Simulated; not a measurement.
# Pb2F2Sb2, PBE: a self-consistent calculation at fixed positions

Program: an electronic-structure code (development build), plane waves with its own PAW datasets. The cell is a known structure type with other elements put in, at an estimated volume. It was generated, and needn't be a real material.

## Input

Lengths are in Å, energies in eV and positions fractional. Keys for the starting density, mixing and convergence are left out.

```yaml
crystal:
  lattice:
    - [4.176892, 0.0, 0.0]
    - [0.0, 4.176892, 0.0]
    - [0.0, 0.0, 7.363177]
  atoms:
    - { symbol: Pb, position: [0.0, 0.5, 0.208] }
    - { symbol: Pb, position: [0.5, 0.0, 0.792] }
    - { symbol: F, position: [0.0, 0.5, 0.65] }
    - { symbol: F, position: [0.5, 0.0, 0.35] }
    - { symbol: Sb, position: [0.0, 0.0, 0.0] }
    - { symbol: Sb, position: [0.5, 0.5, 0.0] }
kpoints:
  mp_grid: { grid: [4, 4, 3], shift: [0.0, 0.0, 0.5] }
magnetization:
  spin_polarized: false
scf:
  occupations: { method: fermi_dirac }
  lower_state_search: "off"
hamiltonian:
  pseudopotentials: { kind: paw }
  xc: pbe
basis:
  ecutwfc: 420
```

## Result

- Free energy: -38388.7900 eV per cell, -6398.1317 eV per atom (its zero depends on the PAW datasets)
- Energy extrapolated to zero smearing: -38388.7423 eV per cell
- Valence electrons: 72
- k-points at the start of the run: 12
- Spin: not polarised

Electrons near each atom are the smooth valence density's integral over a sphere (radii in Å: Pb 1.40, F 0.96, Sb 1.40). The spheres may overlap, only waves up to 11 Å⁻¹ are summed, and the values aren't ionic charges.

| Atom | Electrons |
|---|---|
| Pb 1 | 12.40 |
| Pb 2 | 12.40 |
| F 3 | 6.59 |
| F 4 | 6.59 |
| Sb 5 | 13.67 |
| Sb 6 | 13.67 |

Long-wave Fourier components of the smooth valence density, as its integral over the cell times exp(-iG·r), in electrons:

| h k l | d, Å | Re | Im |
|---|---|---|---|
| 0 0 1 | 7.363 | 25.1 | 0.00 |
| 0 0 2 | 3.682 | 1.55 | 0.00 |
| 0 1 1 | 3.633 | 0.00 | 7.29 |
| 0 1 -1 | 3.633 | 0.00 | -7.29 |
| 1 0 1 | 3.633 | 0.00 | -7.29 |
| 1 0 -1 | 3.633 | 0.00 | 7.29 |
| 1 1 0 | 2.954 | -8.09 | 0.00 |
| 1 -1 0 | 2.954 | -8.09 | 0.00 |
| 0 1 2 | 2.762 | 0.00 | 17.1 |
| 0 1 -2 | 2.762 | 0.00 | -17.1 |
| 1 0 2 | 2.762 | 0.00 | -17.1 |
| 1 0 -2 | 2.762 | 0.00 | 17.1 |
| 1 1 1 | 2.741 | 19.0 | 0.00 |
| 1 1 -1 | 2.741 | 19.0 | 0.00 |

This state isn't known to be the ground state.
